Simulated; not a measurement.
# Hg3Sc4, a composed functional: a self-consistent calculation at fixed positions

Program: an electronic-structure code (development build), plane waves with its own PAW datasets. The cell is a crystal's, with a point defect. It was generated, and needn't be a real material.

## Input

Lengths are in Å, energies in eV and positions fractional. Keys for the starting density, mixing and convergence are left out.

```yaml
crystal:
  lattice:
    - [3.592194, 0.011704, -3.567973]
    - [0.036722, 7.19614, 0.013314]
    - [3.522592, 0.025018, 3.498371]
  atoms:
    - { symbol: Hg, position: [0.98928, 0.978481, 0.975202] }
    - { symbol: Hg, position: [0.055666, 0.465525, 0.025288] }
    - { symbol: Hg, position: [0.571142, 0.49806, 0.626687] }
    - { symbol: Sc, position: [0.02763, 0.246411, 0.477643] }
    - { symbol: Sc, position: [0.940076, 0.751449, 0.578695] }
    - { symbol: Sc, position: [0.544698, 0.2142, 0.954137] }
    - { symbol: Sc, position: [0.529728, 0.782605, 0.935153] }
kpoints:
  mp_grid: { grid: [4, 3, 4], shift: [0.0, 0.0, 0.0] }
magnetization:
  spin_polarized: false
scf:
  occupations: { method: gaussian, width: 0.1015 }
  lower_state_search: "off"
hamiltonian:
  pseudopotentials: { kind: paw }
  xc: { exchange: r2scan, correlation: pbesol }
basis:
  ecutwfc: 500
```

## Result

- Free energy: -50101.3485 eV per cell, -7157.3355 eV per atom (its zero depends on the PAW datasets)
- Energy extrapolated to zero smearing: -50101.3438 eV per cell
- Valence electrons: 104
- k-points at the start of the run: 26
- Spin: not polarised

Electrons near each atom are the smooth valence density's integral over a sphere (radii in Å: Hg 1.40, Sc 1.40). The spheres may overlap, only waves up to 11 Å⁻¹ are summed, and the values aren't ionic charges.

| Atom | Electrons |
|---|---|
| Hg 1 | 18.86 |
| Hg 2 | 18.70 |
| Hg 3 | 18.88 |
| Sc 4 | 9.30 |
| Sc 5 | 9.53 |
| Sc 6 | 9.41 |
| Sc 7 | 9.52 |

Long-wave Fourier components of the smooth valence density, as its integral over the cell times exp(-iG·r), in electrons:

| h k l | d, Å | Re | Im |
|---|---|---|---|
| 0 1 0 | 7.196 | -13.6 | -1.61 |
| 1 0 0 | 5.063 | 17.1 | 8.41 |
| 0 0 1 | 4.964 | 21.3 | 20.7 |
| 1 1 0 | 4.150 | 7.28 | -1.18 |
| 1 -1 0 | 4.132 | 16.8 | 1.82 |
| 0 1 1 | 4.105 | 7.47 | -5.60 |
| 0 1 -1 | 4.067 | 20.3 | 4.55 |
| 0 2 0 | 3.598 | 13.8 | 9.81 |
| 1 0 1 | 3.557 | 2.75 | -17.9 |
| 1 0 -1 | 3.533 | 18.4 | 5.50 |
| 1 1 1 | 3.202 | -6.84 | 20.8 |
| 1 -1 -1 | 3.176 | -21.0 | -2.68 |
| 1 -1 1 | 3.175 | -4.44 | 22.0 |
| 1 1 -1 | 3.166 | -7.88 | -0.72 |

This state isn't known to be the ground state.
